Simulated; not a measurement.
# Ni2As2, PBE: a self-consistent calculation at fixed positions

Program: an electronic-structure code (development build), plane waves with its own PAW datasets. The cell is strained, with displaced atoms. It was generated, and needn't be a real material.

## Input

Lengths are in Å, energies in eV and positions fractional. Keys for the starting density, mixing and convergence are left out.

```yaml
crystal:
  lattice:
    - [1.80944, 3.067369, 0.02231]
    - [-1.809562, 3.067439, 0.029138]
    - [-0.009509, 0.041371, 4.950509]
  atoms:
    - { symbol: Ni, position: [0.980617, 0.003039, 0.009474] }
    - { symbol: Ni, position: [0.984659, 0.02156, 0.487935] }
    - { symbol: As, position: [0.306922, 0.340056, 0.254843] }
    - { symbol: As, position: [0.69257, 0.671217, 0.730687] }
kpoints:
  mp_grid: { grid: [6, 6, 4], shift: [0.5, 0.0, 0.5] }
magnetization:
  spin_polarized: false
scf:
  occupations: { method: fermi_dirac }
  lower_state_search: "off"
hamiltonian:
  pseudopotentials: { kind: paw }
  xc: pbe
basis:
  ecutwfc: 420
```

## Result

- Free energy: -21392.5780 eV per cell, -5348.1445 eV per atom (its zero depends on the PAW datasets)
- Energy extrapolated to zero smearing: -21392.5463 eV per cell
- Valence electrons: 66
- k-points at the start of the run: 72
- Spin: not polarised

Electrons near each atom are the smooth valence density's integral over a sphere (radii in Å: Ni 1.38, As 1.40). The spheres may overlap, only waves up to 11 Å⁻¹ are summed, and the values aren't ionic charges.

| Atom | Electrons |
|---|---|
| Ni 1 | 18.10 |
| Ni 2 | 18.32 |
| As 3 | 14.40 |
| As 4 | 14.30 |

Long-wave Fourier components of the smooth valence density, as the integral over the cell of the density times exp(-iG·r), in electrons:

| h k l | d, Å | Re | Im |
|---|---|---|---|
| 0 0 1 | 4.950 | -1.90 | -2.27 |
| 1 0 0 | 3.117 | 20.3 | 3.02 |
| 0 1 0 | 3.117 | 17.2 | -1.77 |
| 1 1 0 | 3.067 | 14.7 | 1.31 |
| 0 1 1 | 2.652 | -15.1 | -0.39 |
| 1 0 1 | 2.644 | -16.4 | -2.19 |
| 1 0 -1 | 2.631 | 17.3 | 1.27 |
| 1 1 1 | 2.627 | 15.0 | 0.26 |
| 0 1 -1 | 2.624 | 16.6 | 1.87 |
| 1 1 -1 | 2.588 | -13.1 | 4.53 |
| 0 0 2 | 2.475 | 7.14 | -1.18 |
| 0 1 2 | 1.950 | 29.1 | -0.75 |
| 1 0 2 | 1.943 | 26.9 | 3.17 |
| 1 1 2 | 1.942 | 27.3 | 1.36 |

This state isn't known to be the ground state. Spin polarisation was switched off, and a magnetic state may lie much lower.
